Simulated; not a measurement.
# O4Cu4Cs4, r2SCAN: a self-consistent calculation at fixed positions

Program: an electronic-structure code (development build), plane waves with its own PAW datasets. The cell matches entry 1536958 of the Crystallography Open Database, at 1.031 times its volume per atom.

## Input

Lengths are in Å, energies in eV and positions fractional. Keys for the starting density, mixing and convergence are left out.

```yaml
crystal:
  lattice:
    - [5.95951191, 0.0, 0.0]
    - [0.0, 10.34302135, 0.0]
    - [0.0, 0.0, -5.13817216]
  atoms:
    - { symbol: O, position: [0.0, 0.8739, 0.75] }
    - { symbol: O, position: [0.5, 0.3739, 0.75] }
    - { symbol: O, position: [0.0, 0.1261, 0.25] }
    - { symbol: O, position: [0.5, 0.6261, 0.25] }
    - { symbol: Cu, position: [0.0, 0.0, 0.0] }
    - { symbol: Cu, position: [0.5, 0.5, 0.0] }
    - { symbol: Cu, position: [0.0, 0.0, 0.5] }
    - { symbol: Cu, position: [0.5, 0.5, 0.5] }
    - { symbol: Cs, position: [0.0, 0.3285, 0.75] }
    - { symbol: Cs, position: [0.5, 0.8285, 0.75] }
    - { symbol: Cs, position: [0.0, 0.6715, 0.25] }
    - { symbol: Cs, position: [0.5, 0.1715, 0.25] }
kpoints:
  mp_grid: { grid: [3, 2, 4], shift: [0.0, 0.0, 0.5] }
magnetization:
  spin_polarized: true
scf:
  occupations: { method: fermi_dirac }
hamiltonian:
  pseudopotentials: { kind: paw }
  xc: r2scan
basis:
  ecutwfc: 500
```

## Result

- Free energy: -51545.3132 eV per cell, -4295.4428 eV per atom (its zero depends on the PAW datasets)
- Energy extrapolated to zero smearing: -51545.3131 eV per cell
- Valence electrons: 136
- k-points at the start of the run: 8
- Spin: collinear, with every site's spin moment under 0.01 μB

Electrons near each atom are the smooth valence density's integral over a sphere (radii in Å: O 0.95, Cu 1.40, Cs 1.40). The spheres may overlap, only waves up to 11 Å⁻¹ are summed, and the values aren't ionic charges.

| Atom | Electrons |
|---|---|
| O 1 | 5.66 |
| O 2 | 5.66 |
| O 3 | 5.66 |
| O 4 | 5.66 |
| Cu 5 | 19.17 |
| Cu 6 | 19.17 |
| Cu 7 | 19.17 |
| Cu 8 | 19.17 |
| Cs 9 | 6.71 |
| Cs 10 | 6.71 |
| Cs 11 | 6.71 |
| Cs 12 | 6.71 |

Long-wave Fourier components of the smooth valence density, as its integral over the cell times exp(-iG·r), in electrons:

| h k l | d, Å | Re | Im |
|---|---|---|---|
| 0 2 0 | 5.171 | 55.0 | 0.00 |
| 1 1 0 | 5.164 | 73.4 | 0.00 |
| 1 -1 0 | 5.164 | 73.4 | 0.00 |
| 0 2 1 | 3.645 | -34.2 | 0.00 |
| 0 2 -1 | 3.645 | 34.2 | 0.00 |
| 1 1 1 | 3.642 | 0.25 | 0.00 |
| 1 1 -1 | 3.642 | -0.25 | 0.00 |
| 1 -1 1 | 3.642 | -0.25 | 0.00 |
| 1 -1 -1 | 3.642 | 0.25 | 0.00 |
| 1 3 0 | 2.984 | 56.6 | 0.00 |
| 1 -3 0 | 2.984 | 56.6 | 0.00 |
| 2 0 0 | 2.980 | 87.4 | 0.00 |
| 0 4 0 | 2.586 | 34.7 | 0.00 |
| 2 2 0 | 2.582 | 48.9 | 0.00 |

This state isn't known to be the ground state.
